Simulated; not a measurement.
# Cs2H6B6, a composed functional: a self-consistent calculation at fixed positions

Program: an electronic-structure code (development build), plane waves with its own PAW datasets. The cell is strained, with displaced atoms. It was generated, and needn't be a real material.

## Input

Lengths are in Å, energies in eV and positions fractional. Keys for the starting density, mixing and convergence are left out.

```yaml
crystal:
  lattice:
    - [-0.001011, 4.895239, 4.870272]
    - [4.879603, 0.013141, 4.856119]
    - [4.883315, 4.884798, 0.009429]
  atoms:
    - { symbol: Cs, position: [0.242667, 0.251569, 0.256872] }
    - { symbol: Cs, position: [0.745835, 0.752009, 0.754132] }
    - { symbol: H, position: [0.759708, 0.238781, 0.247349] }
    - { symbol: H, position: [0.244283, 0.754778, 0.240787] }
    - { symbol: H, position: [0.239764, 0.756599, 0.762906] }
    - { symbol: H, position: [0.754648, 0.247482, 0.755668] }
    - { symbol: H, position: [0.244935, 0.240596, 0.757884] }
    - { symbol: H, position: [0.758672, 0.749225, 0.240991] }
    - { symbol: B, position: [0.860722, 0.133525, 0.132013] }
    - { symbol: B, position: [0.123868, 0.874627, 0.127854] }
    - { symbol: B, position: [0.122931, 0.87155, 0.876681] }
    - { symbol: B, position: [0.859034, 0.131112, 0.876684] }
    - { symbol: B, position: [0.120465, 0.136601, 0.870365] }
    - { symbol: B, position: [0.874624, 0.877355, 0.128881] }
kpoints:
  mp_grid: { grid: [3, 3, 3], shift: [0.0, 0.5, 0.5] }
magnetization:
  spin_polarized: false
scf:
  occupations: { method: fermi_dirac }
  lower_state_search: "off"
hamiltonian:
  pseudopotentials: { kind: paw }
  xc: { exchange: r2scan, correlation: pbe }
basis:
  ecutwfc: 500
```

## Result

- Free energy: -12411.4800 eV per cell, -886.5343 eV per atom (its zero depends on the PAW datasets)
- Energy extrapolated to zero smearing: -12411.4800 eV per cell
- Valence electrons: 42
- k-points at the start of the run: 14
- Spin: not polarised

Electrons near each atom are the smooth valence density's integral over a sphere (radii in Å: Cs 1.40, H 0.66, B 1.15). The spheres may overlap, only waves up to 11 Å⁻¹ are summed, and the values aren't ionic charges.

| Atom | Electrons |
|---|---|
| Cs 1 | 6.69 |
| Cs 2 | 6.69 |
| H 3 | 0.89 |
| H 4 | 0.84 |
| H 5 | 0.85 |
| H 6 | 0.87 |
| H 7 | 0.86 |
| H 8 | 0.80 |
| B 9 | 3.61 |
| B 10 | 3.59 |
| B 11 | 3.59 |
| B 12 | 3.56 |
| B 13 | 3.52 |
| B 14 | 3.65 |

Long-wave Fourier components of the smooth valence density, as its integral over the cell times exp(-iG·r), in electrons:

| h k l | d, Å | Re | Im |
|---|---|---|---|
| 1 0 0 | 5.639 | 10.6 | 0.40 |
| 1 1 1 | 5.637 | 10.6 | 0.01 |
| 0 0 1 | 5.622 | 10.5 | -0.13 |
| 0 1 0 | 5.617 | 10.4 | -0.25 |
| 1 0 1 | 4.883 | -0.59 | 0.07 |
| 0 1 1 | 4.882 | -0.59 | 0.29 |
| 1 1 0 | 4.858 | -0.46 | 0.02 |
| 1 1 2 | 3.454 | 9.24 | -0.34 |
| 2 1 1 | 3.453 | 9.29 | 0.32 |
| 1 -1 0 | 3.452 | 8.99 | 0.46 |
| 1 0 -1 | 3.445 | 9.18 | 0.71 |
| 1 2 1 | 3.442 | 9.18 | -0.22 |
| 0 1 -1 | 3.436 | 9.13 | 0.28 |
| 2 1 2 | 2.947 | 1.69 | -0.10 |

This state isn't known to be the ground state.
